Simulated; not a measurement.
# Cs2FeCl6Y, PBE +U: a self-consistent calculation at fixed positions

Program: an electronic-structure code (development build), plane waves with its own PAW datasets. The cell is a known structure type with other elements put in, then strained and with its atoms displaced. It was generated, and needn't be a real material.

## Input

Lengths are in Å, energies in eV and positions fractional. Keys for the starting density, mixing and convergence are left out.

```yaml
crystal:
  lattice:
    - [0.016498, 5.058445, 5.04908]
    - [5.004641, 0.011269, 5.054309]
    - [5.013467, 5.0725, 0.002443]
  atoms:
    - { symbol: Cs, position: [0.755156, 0.762035, 0.736039] }
    - { symbol: Cs, position: [0.24566, 0.253353, 0.240724] }
    - { symbol: Fe, position: [0.985769, 0.001195, 0.008558], spin: 4.0 }
    - { symbol: Cl, position: [0.756157, 0.753005, 0.242804] }
    - { symbol: Cl, position: [0.227071, 0.226001, 0.775249] }
    - { symbol: Cl, position: [0.242615, 0.766417, 0.769013] }
    - { symbol: Cl, position: [0.777476, 0.236932, 0.215219] }
    - { symbol: Cl, position: [0.778832, 0.238161, 0.755871] }
    - { symbol: Cl, position: [0.227765, 0.776619, 0.232395] }
    - { symbol: "Y", position: [0.489687, 0.499594, 0.495039] }
kpoints:
  mp_grid: { grid: [3, 3, 3], shift: [0.0, 0.0, 0.0] }
magnetization:
  spin_polarized: true
scf:
  occupations: { method: fermi_dirac }
hamiltonian:
  pseudopotentials: { kind: paw }
  xc: pbe
  hubbard:
    sites: [{ species: Fe, l: d, u_eff: 4.12 }]
    projectors: all-electron-ortho-atomic
basis:
  ecutwfc: 420
```

## Result

- Free energy: -26162.6725 eV per cell, -2616.2673 eV per atom (its zero depends on the PAW datasets)
- Energy extrapolated to zero smearing: -26162.6723 eV per cell
- Valence electrons: 87
- k-points at the start of the run: 14
- Spin: collinear
- Total spin moment of the cell: about 3.0 μB

Electrons near each atom are the smooth valence density's integral over a sphere (radii in Å: Cs 1.40, Fe 1.40, Cl 1.28, Y 1.40). The spheres may overlap, only waves up to 11 Å⁻¹ are summed, and the values aren't ionic charges. The spin moments are the program's own, from other spheres that don't overlap.

| Atom | Electrons | Spin moment, μB |
|---|---|---|
| Cs 1 | 6.70 | 0.00 |
| Cs 2 | 6.70 | 0.00 |
| Fe 3 | 15.81 | 2.61 |
| Cl 4 | 6.30 | 0.01 |
| Cl 5 | 6.31 | 0.01 |
| Cl 6 | 6.30 | 0.01 |
| Cl 7 | 6.35 | 0.01 |
| Cl 8 | 6.30 | 0.01 |
| Cl 9 | 6.31 | 0.01 |
| Y 10 | 8.77 | 0.03 |

Eigenvalues of the Hubbard occupation matrices (spin up; spin down):

- Fe 3 3d: 0.96 0.97 0.97 0.97 0.98; 0.02 0.07 0.08 0.93 0.93

Long-wave Fourier components of the smooth valence density, as its integral over the cell times exp(-iG·r), in electrons:

| h k l | d, Å | Re | Im |
|---|---|---|---|
| 1 1 1 | 5.828 | 9.39 | -0.43 |
| 0 0 1 | 5.824 | 9.76 | -0.97 |
| 0 1 0 | 5.810 | 9.76 | -0.17 |
| 1 0 0 | 5.802 | 10.5 | 0.69 |
| 1 0 1 | 5.060 | 21.5 | 0.07 |
| 1 1 0 | 5.051 | 21.4 | -0.60 |
| 0 1 1 | 5.001 | 21.5 | -1.30 |
| 0 1 -1 | 3.575 | 18.3 | -1.46 |
| 2 1 1 | 3.574 | 18.2 | 1.32 |
| 1 1 2 | 3.566 | 18.4 | 1.03 |
| 1 2 1 | 3.556 | 18.2 | -0.81 |
| 1 0 -1 | 3.551 | 18.3 | 0.90 |
| 1 -1 0 | 3.548 | 18.3 | 2.09 |
| 1 0 2 | 3.052 | 6.63 | -0.99 |

This state isn't known to be the ground state.
